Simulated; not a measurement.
# Gd2O6H6, r2SCAN: a self-consistent calculation at fixed positions

Program: an electronic-structure code (development build), plane waves with its own PAW datasets. The cell is a slab in vacuum. It was generated, and needn't be a real material.

## Input

Lengths are in Å, energies in eV and positions fractional. Keys for the starting density, mixing and convergence are left out.

```yaml
crystal:
  lattice:
    - [6.194243, 0.0, 0.0]
    - [3.294205, 5.296918, 0.0]
    - [0.0, 0.0, 18.96564941]
  atoms:
    - { symbol: Gd, position: [0.660334, 0.670282, 0.5493161] }
    - { symbol: Gd, position: [0.326389, 0.326534, 0.45658538] }
    - { symbol: O, position: [0.604602, 0.087984, 0.54360908] }
    - { symbol: O, position: [0.930414, 0.67507, 0.45550477] }
    - { symbol: O, position: [0.323479, 0.596023, 0.54792781] }
    - { symbol: O, position: [0.399245, 0.915833, 0.45352695] }
    - { symbol: O, position: [0.073663, 0.324836, 0.54997456] }
    - { symbol: O, position: [0.692065, 0.39824, 0.45693737] }
    - { symbol: H, position: [0.762117, 0.098692, 0.55182131] }
    - { symbol: H, position: [0.923049, 0.843463, 0.45940996] }
    - { symbol: H, position: [0.167908, 0.749752, 0.54949271] }
    - { symbol: H, position: [0.241744, 0.916566, 0.45635523] }
    - { symbol: H, position: [0.074846, 0.166696, 0.54818873] }
    - { symbol: H, position: [0.828868, 0.254254, 0.4481787] }
kpoints:
  mp_grid: { grid: [4, 4, 1], shift: [0.5, 0.0, 0.0] }
magnetization:
  spin_polarized: false
scf:
  occupations: { method: fermi_dirac }
  lower_state_search: standard
hamiltonian:
  pseudopotentials: { kind: paw }
  xc: r2scan
efield:
  axis: 3
  dipole_correction: true
  amplitude: 0.287
basis:
  ecutwfc: 500
```

## Result

- Free energy: -22189.6836 eV per cell, -1584.9774 eV per atom (its zero depends on the PAW datasets)
- Energy extrapolated to zero smearing: -22189.5286 eV per cell
- Valence electrons: 78
- k-points at the start of the run: 8
- Spin: not polarised

Electrons near each atom are the smooth valence density's integral over a sphere (radii in Å: Gd 1.40, O 0.95, H 0.66). The spheres may overlap, only waves up to 11 Å⁻¹ are summed, and the values aren't ionic charges.

| Atom | Electrons |
|---|---|
| Gd 1 | 15.70 |
| Gd 2 | 15.75 |
| O 3 | 5.79 |
| O 4 | 5.79 |
| O 5 | 5.87 |
| O 6 | 5.83 |
| O 7 | 5.83 |
| O 8 | 5.94 |
| H 9 | 0.93 |
| H 10 | 0.92 |
| H 11 | 1.16 |
| H 12 | 1.05 |
| H 13 | 1.03 |
| H 14 | 1.38 |

Long-wave Fourier components of the smooth valence density, as its integral over the cell times exp(-iG·r), in electrons:

| h k l | d, Å | Re | Im |
|---|---|---|---|
| 0 0 1 | 18.966 | -73.8 | 0.91 |
| 0 0 2 | 9.483 | 62.2 | -1.53 |
| 0 0 3 | 6.322 | -45.3 | 1.67 |
| 1 1 0 | 5.433 | -16.7 | -0.95 |
| 0 1 0 | 5.297 | -16.4 | -0.50 |
| 1 0 0 | 5.260 | -15.7 | -0.39 |
| 1 1 1 | 5.223 | 19.8 | 0.97 |
| 1 1 -1 | 5.223 | 11.8 | 0.50 |
| 0 1 1 | 5.102 | 11.4 | -0.05 |
| 0 1 -1 | 5.102 | 19.6 | 1.22 |
| 1 0 1 | 5.069 | 10.7 | -0.04 |
| 1 0 -1 | 5.069 | 19.1 | 0.86 |
| 0 0 4 | 4.741 | 25.9 | -1.27 |
| 1 1 2 | 4.714 | -20.7 | -0.62 |

This state isn't known to be the ground state.
